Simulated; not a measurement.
# CaO3Si, a composed functional: a self-consistent calculation at fixed positions

Program: an electronic-structure code (development build), plane waves with its own PAW datasets. The cell is disordered. It was generated, and needn't be a real material.

## Input

Lengths are in Å, energies in eV and positions fractional. Keys for the starting density, mixing and convergence are left out.

```yaml
crystal:
  lattice:
    - [3.996902, 0.214992, 0.027119]
    - [0.176638, 3.452221, -0.072556]
    - [0.637001, -0.424916, 3.424297]
  atoms:
    - { symbol: Ca, position: [0.506298, 0.337038, 0.822763] }
    - { symbol: O, position: [0.05904, 0.900942, 0.873798] }
    - { symbol: O, position: [0.858689, 0.229113, 0.226627] }
    - { symbol: O, position: [0.194487, 0.189471, 0.377649] }
    - { symbol: Si, position: [0.009066, 0.715293, 0.360955] }
kpoints:
  mp_grid: { grid: [5, 5, 5], shift: [0.5, 0.5, 0.5] }
magnetization:
  spin_polarized: false
scf:
  occupations: { method: fermi_dirac, width: 0.0129 }
  lower_state_search: "off"
hamiltonian:
  pseudopotentials: { kind: paw }
  xc:
    exchange: { pbe: { weight: 1.0, kappa: 0.961, mu: 0.1754 } }
    correlation: lda
basis:
  ecutwfc: 420
```

## Result

- Free energy: -4177.4275 eV per cell, -835.4855 eV per atom (its zero depends on the PAW datasets)
- Energy extrapolated to zero smearing: -4177.4266 eV per cell
- Valence electrons: 32
- k-points at the start of the run: 63
- Spin: not polarised

Electrons near each atom are the smooth valence density's integral over a sphere (radii in Å: Ca 1.40, O 0.95, Si 1.40). The spheres may overlap, only waves up to 11 Å⁻¹ are summed, and the values aren't ionic charges.

| Atom | Electrons |
|---|---|
| Ca 1 | 9.01 |
| O 2 | 5.89 |
| O 3 | 5.97 |
| O 4 | 5.95 |
| Si 5 | 5.09 |

Long-wave Fourier components of the smooth valence density, as the integral over the cell of the density times exp(-iG·r), in electrons:

| h k l | d, Å | Re | Im |
|---|---|---|---|
| 1 0 0 | 3.902 | 4.33 | -2.49 |
| 0 0 1 | 3.409 | 2.33 | 0.03 |
| 0 1 0 | 3.397 | 2.61 | -10.3 |
| 1 0 1 | 2.864 | 0.65 | -3.90 |
| 1 1 0 | 2.748 | 7.19 | 1.32 |
| 0 1 -1 | 2.617 | 4.14 | 2.80 |
| 1 -1 0 | 2.410 | 5.30 | -5.22 |
| 1 0 -1 | 2.347 | -1.60 | 6.77 |
| 0 1 1 | 2.240 | -3.52 | 0.25 |
| 1 -1 1 | 2.226 | 6.82 | 0.15 |
| 1 1 1 | 2.155 | -1.12 | 6.68 |
| 1 1 -1 | 2.124 | 12.0 | -0.01 |
| 2 0 0 | 1.951 | 2.47 | -1.27 |
| 2 0 1 | 1.859 | 7.39 | 6.82 |

This state isn't known to be the ground state.
